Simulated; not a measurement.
# CoCl2, PBE0: a self-consistent calculation at fixed positions

Program: an electronic-structure code (development build), plane waves with its own PAW datasets. The cell is a known structure type with other elements put in, at an estimated volume. It was generated, and needn't be a real material.

## Input

Lengths are in Å, energies in eV and positions fractional. Keys for the starting density, mixing and convergence are left out.

```yaml
crystal:
  lattice:
    - [1.75181, 3.034221, 0.0]
    - [-1.75181, 3.034221, 0.0]
    - [0.0, 0.0, 5.826672]
  atoms:
    - { symbol: Co, position: [0.0, 0.0, 0.0] }
    - { symbol: Cl, position: [0.33333, 0.33334, 0.25] }
    - { symbol: Cl, position: [0.66667, 0.66666, 0.75] }
kpoints:
  mp_grid: { grid: [4, 4, 2], shift: [0, 0, 0] }
magnetization:
  spin_polarized: false
scf:
  occupations: { method: cold, width: 0.2686 }
hamiltonian:
  pseudopotentials: { kind: paw }
  xc: pbe0
basis:
  ecutwfc: 420
```

## Result

The hybrid ran on the mesh above. Its free energy and density were then corrected to a 6×6×3 mesh, by adding the change that a PBE run showed between the two meshes.

- Free energy: -7285.5417 eV per cell, -2428.5139 eV per atom (its zero depends on the PAW datasets)
- Valence electrons: 31
- k-points at the start of the run: 8
- Spin: not polarised

Electrons near each atom are the smooth valence density's integral over a sphere (radii in Å: Co 1.39, Cl 1.28). The spheres may overlap, only waves up to 11 Å⁻¹ are summed, and the values aren't ionic charges.

| Atom | Electrons |
|---|---|
| Co 1 | 16.12 |
| Cl 2 | 6.19 |
| Cl 3 | 6.19 |

Long-wave Fourier components of the smooth valence density, as its integral over the cell times exp(-iG·r), in electrons:

| h k l | d, Å | Re | Im |
|---|---|---|---|
| 0 0 1 | 5.827 | 15.4 | 0.00 |
| 0 1 0 | 3.034 | 9.04 | 0.00 |
| 1 0 0 | 3.034 | 9.04 | 0.00 |
| 1 1 0 | 3.034 | 9.04 | 0.00 |
| 0 0 2 | 2.913 | 5.69 | 0.00 |
| 0 1 1 | 2.691 | 6.73 | 0.00 |
| 0 1 -1 | 2.691 | 16.8 | 0.00 |
| 1 0 1 | 2.691 | 6.73 | 0.00 |
| 1 0 -1 | 2.691 | 16.8 | 0.00 |
| 1 1 1 | 2.691 | 16.8 | 0.00 |
| 1 1 -1 | 2.691 | 6.73 | 0.00 |
| 0 1 2 | 2.102 | 11.6 | 0.00 |
| 0 1 -2 | 2.102 | 11.7 | 0.00 |
| 1 0 2 | 2.102 | 11.6 | 0.00 |

A later search on this cell and these settings reached a state 140 meV per atom lower, so the state above isn't the ground state.
